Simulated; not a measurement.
# Si2CaCu2, PBE: a self-consistent calculation at fixed positions

Program: an electronic-structure code (development build), plane waves with its own PAW datasets. The cell matches entry 7222657 of the Crystallography Open Database, at 0.991 times its volume per atom.

## Input

Lengths are in Å, energies in eV and positions fractional. Keys for the starting density, mixing and convergence are left out.

```yaml
crystal:
  lattice:
    - [0.0, 4.028363, 0.0]
    - [4.028363, 0.0, 0.0]
    - [2.014181, 2.014181, -4.985597]
  atoms:
    - { symbol: Si, position: [0.384, 0.384, 0.232] }
    - { symbol: Si, position: [0.616, 0.616, 0.768] }
    - { symbol: Ca, position: [0.0, 0.0, 0.0] }
    - { symbol: Cu, position: [0.75, 0.25, 0.5] }
    - { symbol: Cu, position: [0.25, 0.75, 0.5] }
kpoints:
  mp_grid: { grid: [5, 5, 4], shift: [0.5, 0.5, 0.5] }
magnetization:
  spin_polarized: false
scf:
  occupations: { method: fermi_dirac }
  lower_state_search: "off"
hamiltonian:
  pseudopotentials: { kind: paw }
  xc: pbe
basis:
  ecutwfc: 420
```

## Result

- Free energy: -16340.8824 eV per cell, -3268.1765 eV per atom (its zero depends on the PAW datasets)
- Energy extrapolated to zero smearing: -16340.8551 eV per cell
- Valence electrons: 56
- k-points at the start of the run: 30
- Spin: not polarised

Electrons near each atom are the smooth valence density's integral over a sphere (radii in Å: Si 1.40, Ca 1.40, Cu 1.40). The spheres may overlap, only waves up to 11 Å⁻¹ are summed, and the values aren't ionic charges.

| Atom | Electrons |
|---|---|
| Si 1 | 3.57 |
| Si 2 | 3.57 |
| Ca 3 | 8.51 |
| Cu 4 | 18.65 |
| Cu 5 | 18.65 |

Long-wave Fourier components of the smooth valence density, as its integral over the cell times exp(-iG·r), in electrons:

| h k l | d, Å | Re | Im |
|---|---|---|---|
| 0 0 1 | 4.986 | -25.8 | 0.00 |
| 0 1 0 | 3.735 | 3.97 | 0.00 |
| 0 1 1 | 3.735 | 3.96 | 0.00 |
| 1 0 0 | 3.735 | 3.97 | 0.00 |
| 1 0 1 | 3.735 | 3.96 | 0.00 |
| 1 1 1 | 2.849 | -21.2 | 0.00 |
| 1 -1 0 | 2.849 | -21.2 | 0.00 |
| 0 1 2 | 2.564 | 5.51 | 0.00 |
| 0 1 -1 | 2.564 | 5.51 | 0.00 |
| 1 0 2 | 2.564 | 5.51 | 0.00 |
| 1 0 -1 | 2.564 | 5.51 | 0.00 |
| 0 0 2 | 2.493 | 30.0 | 0.00 |
| 1 1 2 | 2.473 | 31.1 | 0.00 |
| 1 -1 1 | 2.473 | 31.0 | 0.00 |

This state isn't known to be the ground state.
